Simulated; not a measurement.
# O3Sr2Mn, a composed functional: a self-consistent calculation at fixed positions

Program: an electronic-structure code (development build), plane waves with its own PAW datasets. The cell is a known structure type with other elements put in, at an estimated volume. It was generated, and needn't be a real material.

## Input

Lengths are in Å, energies in eV and positions fractional. Keys for the starting density, mixing and convergence are left out.

```yaml
crystal:
  lattice:
    - [0.0, 0.0, 3.46658989]
    - [0.0, -3.87497666, 0.0]
    - [6.29170435, 1.93748882, -1.73329494]
  atoms:
    - { symbol: O, position: [0.0, 0.0, 0.0] }
    - { symbol: Sr, position: [0.3521, 0.8521, 0.7042] }
    - { symbol: Sr, position: [0.6479, 0.1479, 0.2958] }
    - { symbol: Mn, position: [0.0, 0.5, 0.0] }
    - { symbol: O, position: [0.1547, 0.6547, 0.3094] }
    - { symbol: O, position: [0.8453, 0.3453, 0.6906] }
kpoints:
  mp_grid: { grid: [5, 5, 3], shift: [0.0, 0.5, 0.5] }
magnetization:
  spin_polarized: false
scf:
  occupations: { method: fermi_dirac }
  lower_state_search: "off"
hamiltonian:
  pseudopotentials: { kind: paw }
  xc: { exchange: { rpw86: 0.57, pbe: 0.43 }, correlation: pbe }
basis:
  ecutwfc: 420
```

## Result

- Free energy: -12761.5235 eV per cell, -2126.9206 eV per atom (its zero depends on the PAW datasets)
- Energy extrapolated to zero smearing: -12761.4009 eV per cell
- Valence electrons: 53
- k-points at the start of the run: 38
- Spin: not polarised

Electrons near each atom are the smooth valence density's integral over a sphere (radii in Å: O 0.95, Sr 1.40, Mn 1.40). The spheres may overlap, only waves up to 11 Å⁻¹ are summed, and the values aren't ionic charges.

| Atom | Electrons |
|---|---|
| O 1 | 5.72 |
| Sr 2 | 8.19 |
| Sr 3 | 8.19 |
| Mn 4 | 15.15 |
| O 5 | 5.68 |
| O 6 | 5.68 |

Long-wave Fourier components of the smooth valence density, as its integral over the cell times exp(-iG·r), in electrons:

| h k l | d, Å | Re | Im |
|---|---|---|---|
| 0 0 1 | 6.292 | 10.5 | 0.00 |
| 0 1 -1 | 3.703 | -5.34 | 0.00 |
| 0 1 0 | 3.703 | -5.34 | 0.00 |
| 1 0 0 | 3.342 | 14.8 | 0.00 |
| 1 0 -1 | 3.342 | 14.8 | 0.00 |
| 0 0 2 | 3.146 | 0.09 | 0.00 |
| 0 1 1 | 2.846 | -5.36 | 0.00 |
| 0 1 -2 | 2.846 | -5.36 | 0.00 |
| 1 0 1 | 2.672 | 13.0 | 0.00 |
| 1 0 -2 | 2.672 | 13.0 | 0.00 |
| 1 1 -1 | 2.584 | -21.1 | 0.00 |
| 1 -1 0 | 2.584 | -21.1 | 0.00 |
| 1 1 0 | 2.390 | -0.29 | 0.00 |
| 1 1 -2 | 2.390 | -0.29 | 0.00 |

This state isn't known to be the ground state.
